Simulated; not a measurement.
# Y2F6Ag2Ba2, PBEsol: a self-consistent calculation at fixed positions

Program: an electronic-structure code (development build), plane waves with its own PAW datasets. The cell is a known structure type with other elements put in, at an estimated volume, with no exact symmetry. It was generated, and needn't be a real material.

## Input

Lengths are in Å, energies in eV and positions fractional. Keys for the starting density, mixing and convergence are left out.

```yaml
crystal:
  lattice:
    - [3.70532999, -0.01035265, -0.01149985]
    - [1.86979746, -6.19638782, -0.01911671]
    - [0.02885401, -0.0202659, -9.27992459]
  atoms:
    - { symbol: "Y", position: [0.057029, 0.964487, 0.003645] }
    - { symbol: "Y", position: [0.93616, 0.962323, 0.4939] }
    - { symbol: F, position: [0.652309, 0.71555, 0.961083] }
    - { symbol: F, position: [0.318383, 0.301837, 0.446276] }
    - { symbol: F, position: [0.431015, 0.240319, 0.06572] }
    - { symbol: F, position: [0.662219, 0.68752, 0.560274] }
    - { symbol: Ag, position: [0.53019, 0.911607, 0.78655] }
    - { symbol: Ag, position: [0.466023, 0.094845, 0.247373] }
    - { symbol: F, position: [0.023655, 0.847325, 0.243529] }
    - { symbol: F, position: [0.971284, 0.147368, 0.760611] }
    - { symbol: Ba, position: [0.263373, 0.504085, 0.754022] }
    - { symbol: Ba, position: [0.69413, 0.509103, 0.236648] }
kpoints:
  mp_grid: { grid: [5, 3, 2], shift: [0.0, 0.5, 0.0] }
magnetization:
  spin_polarized: true
scf:
  occupations: { method: fermi_dirac, width: 0.0228 }
hamiltonian:
  pseudopotentials: { kind: paw }
  xc: pbesol
basis:
  ecutwfc: 420
```

## Result

- Free energy: -39167.6226 eV per cell, -3263.9686 eV per atom (its zero depends on the PAW datasets)
- Energy extrapolated to zero smearing: -39167.6173 eV per cell
- Valence electrons: 122
- k-points at the start of the run: 16
- Spin: collinear
- Total spin moment of the cell: about -1.2 μB

Electrons near each atom are the smooth valence density's integral over a sphere (radii in Å: Y 1.40, F 0.96, Ag 1.40, Ba 1.40). The spheres may overlap, only waves up to 11 Å⁻¹ are summed, and the values aren't ionic charges. The spin moments are the program's own, from other spheres that don't overlap.

| Atom | Electrons | Spin moment, μB |
|---|---|---|
| Y 1 | 8.99 | -0.15 |
| Y 2 | 8.79 | -0.07 |
| F 3 | 6.73 | -0.01 |
| F 4 | 6.65 | -0.01 |
| F 5 | 6.75 | -0.01 |
| F 6 | 6.66 | 0.00 |
| Ag 7 | 18.44 | -0.01 |
| Ag 8 | 18.55 | -0.01 |
| F 9 | 6.72 | -0.01 |
| F 10 | 6.68 | -0.01 |
| Ba 11 | 7.40 | -0.02 |
| Ba 12 | 7.41 | -0.07 |

Long-wave Fourier components of the smooth valence density, as its integral over the cell times exp(-iG·r), in electrons:

| h k l | d, Å | Re | Im |
|---|---|---|---|
| 0 0 1 | 9.280 | 6.16 | -1.88 |
| 0 1 0 | 6.191 | 33.4 | 3.89 |
| 0 1 1 | 5.160 | -8.93 | 1.07 |
| 0 1 -1 | 5.140 | 21.7 | 3.16 |
| 0 0 2 | 4.640 | -20.2 | 4.34 |
| 0 1 2 | 3.721 | -14.3 | 9.97 |
| 0 1 -2 | 3.705 | -9.67 | -1.26 |
| 1 1 0 | 3.555 | -19.6 | 3.61 |
| 1 0 0 | 3.544 | -20.7 | 1.71 |
| 1 1 1 | 3.328 | 15.4 | -4.61 |
| 1 0 1 | 3.316 | -10.4 | 1.17 |
| 1 1 -1 | 3.312 | -16.2 | -4.18 |
| 1 0 -1 | 3.306 | -0.37 | -2.78 |
| 0 2 0 | 3.095 | 5.33 | 0.30 |

This state isn't known to be the ground state.
